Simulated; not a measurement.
# Ti2As2Te2, r2SCAN: a self-consistent calculation at fixed positions

Program: an electronic-structure code (development build), plane waves with its own PAW datasets. The cell is strained, with displaced atoms. It was generated, and needn't be a real material.

## Input

Lengths are in Å, energies in eV and positions fractional. Keys for the starting density, mixing and convergence are left out.

```yaml
crystal:
  lattice:
    - [0.017812, 5.055914, -0.010771]
    - [3.453009, 0.012124, 0.002171]
    - [1.731524, 2.547146, -6.177668]
  atoms:
    - { symbol: Ti, position: [0.096323, 0.651335, 0.769042] }
    - { symbol: Ti, position: [0.897655, 0.404129, 0.240319] }
    - { symbol: As, position: [0.287188, 0.045016, 0.035924] }
    - { symbol: As, position: [0.675869, 0.026461, 0.998014] }
    - { symbol: Te, position: [0.299516, 0.193295, 0.483119] }
    - { symbol: Te, position: [0.76467, 0.781324, 0.55011] }
kpoints:
  mp_grid: { grid: [4, 5, 3], shift: [0.0, 0.0, 0.0] }
magnetization:
  spin_polarized: false
scf:
  occupations: { method: gaussian, width: 0.0164 }
  lower_state_search: "off"
hamiltonian:
  pseudopotentials: { kind: paw }
  xc: r2scan
basis:
  ecutwfc: 500
```

## Result

- Free energy: -28725.9776 eV per cell, -4787.6629 eV per atom (its zero depends on the PAW datasets)
- Energy extrapolated to zero smearing: -28725.9773 eV per cell
- Valence electrons: 86
- k-points at the start of the run: 31
- Spin: not polarised

Electrons near each atom are the smooth valence density's integral over a sphere (radii in Å: Ti 1.40, As 1.40, Te 1.40). The spheres may overlap, only waves up to 11 Å⁻¹ are summed, and the values aren't ionic charges.

| Atom | Electrons |
|---|---|
| Ti 1 | 11.35 |
| Ti 2 | 11.16 |
| As 3 | 15.03 |
| As 4 | 14.96 |
| Te 5 | 14.55 |
| Te 6 | 14.48 |

Long-wave Fourier components of the smooth valence density, as its integral over the cell times exp(-iG·r), in electrons:

| h k l | d, Å | Re | Im |
|---|---|---|---|
| 0 0 1 | 6.173 | 1.57 | -0.08 |
| 1 0 1 | 4.686 | -1.22 | 0.53 |
| 1 0 0 | 4.672 | 4.31 | -0.16 |
| 0 1 0 | 3.326 | 15.4 | -2.37 |
| 0 1 1 | 3.324 | -1.38 | -4.22 |
| 1 0 2 | 3.198 | -16.7 | -0.87 |
| 1 0 -1 | 3.185 | -6.29 | -2.05 |
| 0 0 2 | 3.087 | 22.0 | -7.03 |
| 1 1 1 | 2.861 | -7.06 | 0.91 |
| 1 -1 0 | 2.842 | -2.86 | -9.14 |
| 0 1 -1 | 2.647 | 25.5 | -3.61 |
| 0 1 2 | 2.644 | 34.0 | -10.6 |
| 1 1 2 | 2.597 | -23.4 | 7.89 |
| 1 1 0 | 2.594 | -25.3 | 3.07 |

This state isn't known to be the ground state.
